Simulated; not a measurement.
# Mg2Ba2Si2, PBE: a self-consistent calculation at fixed positions

Program: an electronic-structure code (development build), plane waves with its own PAW datasets. The cell is strained, with displaced atoms. It was generated, and needn't be a real material.

## Input

Lengths are in Å, energies in eV and positions fractional. Keys for the starting density, mixing and convergence are left out.

```yaml
crystal:
  lattice:
    - [4.601928, -0.009065, -0.069625]
    - [-0.009065, 4.745342, -0.144052]
    - [-0.118861, -0.24592, 8.127835]
  atoms:
    - { symbol: Mg, position: [0.971554, 0.007336, 0.993624] }
    - { symbol: Mg, position: [0.520936, 0.452462, 0.995126] }
    - { symbol: Ba, position: [0.515663, 0.000759, 0.631671] }
    - { symbol: Ba, position: [0.059763, 0.575185, 0.377512] }
    - { symbol: Si, position: [0.531058, 0.003007, 0.182181] }
    - { symbol: Si, position: [0.003205, 0.488392, 0.789294] }
kpoints:
  mp_grid: { grid: [4, 4, 3], shift: [0.0, 0.0, 0.0] }
magnetization:
  spin_polarized: false
scf:
  occupations: { method: fermi_dirac }
  lower_state_search: "off"
hamiltonian:
  pseudopotentials: { kind: paw }
  xc: pbe
basis:
  ecutwfc: 420
```

## Result

- Free energy: -17019.8970 eV per cell, -2836.6495 eV per atom (its zero depends on the PAW datasets)
- Energy extrapolated to zero smearing: -17019.8683 eV per cell
- Valence electrons: 48
- k-points at the start of the run: 26
- Spin: not polarised

Electrons near each atom are the smooth valence density's integral over a sphere (radii in Å: Mg 1.40, Ba 1.40, Si 1.40). The spheres may overlap, only waves up to 11 Å⁻¹ are summed, and the values aren't ionic charges.

| Atom | Electrons |
|---|---|
| Mg 1 | 8.93 |
| Mg 2 | 8.91 |
| Ba 3 | 7.39 |
| Ba 4 | 7.38 |
| Si 5 | 3.13 |
| Si 6 | 3.09 |

Long-wave Fourier components of the smooth valence density, as the integral over the cell of the density times exp(-iG·r), in electrons:

| h k l | d, Å | Re | Im |
|---|---|---|---|
| 0 0 1 | 8.114 | 9.37 | 1.22 |
| 0 1 0 | 4.739 | 1.06 | -0.36 |
| 1 0 0 | 4.600 | -0.41 | 1.43 |
| 0 1 -1 | 4.205 | -1.44 | -7.81 |
| 0 0 2 | 4.057 | 12.2 | 0.50 |
| 1 0 -1 | 4.054 | 1.01 | 6.86 |
| 0 1 1 | 3.988 | 2.38 | -1.28 |
| 1 0 1 | 3.951 | -1.73 | 0.48 |
| 1 -1 0 | 3.309 | 3.06 | -1.05 |
| 1 1 0 | 3.292 | 5.23 | 5.80 |
| 0 1 -2 | 3.179 | 1.72 | 6.15 |
| 1 1 -1 | 3.120 | 15.8 | 0.63 |
| 1 0 -2 | 3.089 | -1.63 | -6.36 |
| 1 -1 1 | 3.087 | 17.4 | -1.01 |

This state isn't known to be the ground state.
